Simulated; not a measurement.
# Mg2Na2Sb2, a composed functional: a self-consistent calculation at fixed positions

Program: an electronic-structure code (development build), plane waves with its own PAW datasets. The cell is strained, with displaced atoms. It was generated, and needn't be a real material.

## Input

Lengths are in Å, energies in eV and positions fractional. Keys for the starting density, mixing and convergence are left out.

```yaml
crystal:
  lattice:
    - [4.707635, -0.085317, -0.014253]
    - [-0.085317, 4.835004, 0.108557]
    - [-0.023403, 0.178245, 7.632846]
  atoms:
    - { symbol: Mg, position: [0.991996, 4.4e-05, 0.020039] }
    - { symbol: Mg, position: [0.524816, 0.498288, 0.017532] }
    - { symbol: Na, position: [0.539628, 0.967766, 0.660051] }
    - { symbol: Na, position: [0.963457, 0.505892, 0.337544] }
    - { symbol: Sb, position: [0.488322, 0.957009, 0.205937] }
    - { symbol: Sb, position: [0.016797, 0.547315, 0.772352] }
kpoints:
  mp_grid: { grid: [4, 4, 3], shift: [0.5, 0.5, 0.0] }
magnetization:
  spin_polarized: false
scf:
  occupations: { method: gaussian, width: 0.011 }
  lower_state_search: "off"
hamiltonian:
  pseudopotentials: { kind: paw }
  xc: { exchange: r2scan, correlation: pbe }
basis:
  ecutwfc: 500
```

## Result

- Free energy: -19831.2946 eV per cell, -3305.2158 eV per atom (its zero depends on the PAW datasets)
- Energy extrapolated to zero smearing: -19831.2946 eV per cell
- Valence electrons: 68
- k-points at the start of the run: 24
- Spin: not polarised

Electrons near each atom are the smooth valence density's integral over a sphere (radii in Å: Mg 1.40, Na 1.40, Sb 1.40). The spheres may overlap, only waves up to 11 Å⁻¹ are summed, and the values aren't ionic charges.

| Atom | Electrons |
|---|---|
| Mg 1 | 8.89 |
| Mg 2 | 8.87 |
| Na 3 | 8.18 |
| Na 4 | 8.17 |
| Sb 5 | 13.29 |
| Sb 6 | 13.15 |

Long-wave Fourier components of the smooth valence density, as the integral over the cell of the density times exp(-iG·r), in electrons:

| h k l | d, Å | Re | Im |
|---|---|---|---|
| 0 0 1 | 7.627 | 15.2 | -1.76 |
| 0 1 0 | 4.829 | -0.04 | 8.58 |
| 1 0 0 | 4.705 | 0.07 | 3.22 |
| 0 1 1 | 4.167 | 0.02 | -8.58 |
| 1 0 -1 | 4.013 | -1.77 | -9.85 |
| 0 1 -1 | 3.998 | 2.77 | 8.75 |
| 1 0 1 | 3.996 | -0.86 | 8.60 |
| 0 0 2 | 3.813 | -10.6 | -6.35 |
| 1 -1 0 | 3.432 | -17.6 | 0.40 |
| 1 1 0 | 3.312 | -17.0 | -1.19 |
| 1 -1 -1 | 3.172 | 17.7 | 0.26 |
| 1 -1 1 | 3.088 | 16.3 | -2.69 |
| 1 1 1 | 3.069 | 9.70 | -2.23 |
| 0 1 2 | 3.061 | 2.55 | -24.5 |

This state isn't known to be the ground state.
